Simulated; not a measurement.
# BaSnAg2S4, r2SCAN: a self-consistent calculation at fixed positions

Program: an electronic-structure code (development build), plane waves with its own PAW datasets. The cell is strained, with displaced atoms. It was generated, and needn't be a real material.

## Input

Lengths are in Å, energies in eV and positions fractional. Keys for the starting density, mixing and convergence are left out.

```yaml
crystal:
  lattice:
    - [-3.612172, 4.075036, 3.404469]
    - [3.439526, -4.170426, 3.337915]
    - [3.46977, 4.045392, -3.517438]
  atoms:
    - { symbol: Ba, position: [0.004795, 0.992311, 0.993131] }
    - { symbol: Sn, position: [0.4857, 0.988167, 0.492577] }
    - { symbol: Ag, position: [0.213609, 0.501947, 0.708185] }
    - { symbol: Ag, position: [0.793668, 0.499432, 0.297931] }
    - { symbol: S, position: [0.530784, 0.39852, 0.51686] }
    - { symbol: S, position: [0.868089, 0.011773, 0.474934] }
    - { symbol: S, position: [0.465699, 0.986932, 0.863097] }
    - { symbol: S, position: [0.133027, 0.601421, 0.131237] }
kpoints:
  mp_grid: { grid: [4, 4, 4], shift: [0.5, 0.0, 0.0] }
magnetization:
  spin_polarized: false
scf:
  occupations: { method: fermi_dirac, width: 0.0136 }
  lower_state_search: "off"
hamiltonian:
  pseudopotentials: { kind: paw }
  xc: r2scan
basis:
  ecutwfc: 500
```

## Result

- Free energy: -30841.1467 eV per cell, -3855.1433 eV per atom (its zero depends on the PAW datasets)
- Energy extrapolated to zero smearing: -30841.1467 eV per cell
- Valence electrons: 86
- k-points at the start of the run: 32
- Spin: not polarised

Electrons near each atom are the smooth valence density's integral over a sphere (radii in Å: Ba 1.40, Sn 1.40, Ag 1.40, S 1.32). The spheres may overlap, only waves up to 11 Å⁻¹ are summed, and the values aren't ionic charges.

| Atom | Electrons |
|---|---|
| Ba 1 | 7.34 |
| Sn 2 | 12.52 |
| Ag 3 | 18.17 |
| Ag 4 | 18.06 |
| S 5 | 5.44 |
| S 6 | 5.44 |
| S 7 | 5.47 |
| S 8 | 5.54 |

Long-wave Fourier components of the smooth valence density, as the integral over the cell of the density times exp(-iG·r), in electrons:

| h k l | d, Å | Re | Im |
|---|---|---|---|
| 1 -1 0 | 5.354 | -16.3 | -0.03 |
| 0 1 -1 | 5.258 | 2.46 | -0.04 |
| 0 0 1 | 5.163 | -16.7 | -0.20 |
| 1 0 0 | 5.108 | 0.75 | -1.49 |
| 1 0 -1 | 4.950 | -13.1 | -0.43 |
| 0 1 0 | 4.697 | -13.3 | 1.27 |
| 1 -1 1 | 4.057 | -18.8 | 1.23 |
| 1 -1 -1 | 3.450 | 30.9 | -0.59 |
| 1 1 -1 | 3.367 | 29.6 | 0.88 |
| 2 -1 0 | 3.145 | 34.0 | 8.35 |
| 1 -2 1 | 3.142 | 34.0 | -10.0 |
| 0 1 -2 | 3.131 | 32.9 | -8.11 |
| 1 0 1 | 3.003 | 32.7 | -7.82 |
| 2 -1 -1 | 2.946 | 2.27 | -6.51 |

This state isn't known to be the ground state.
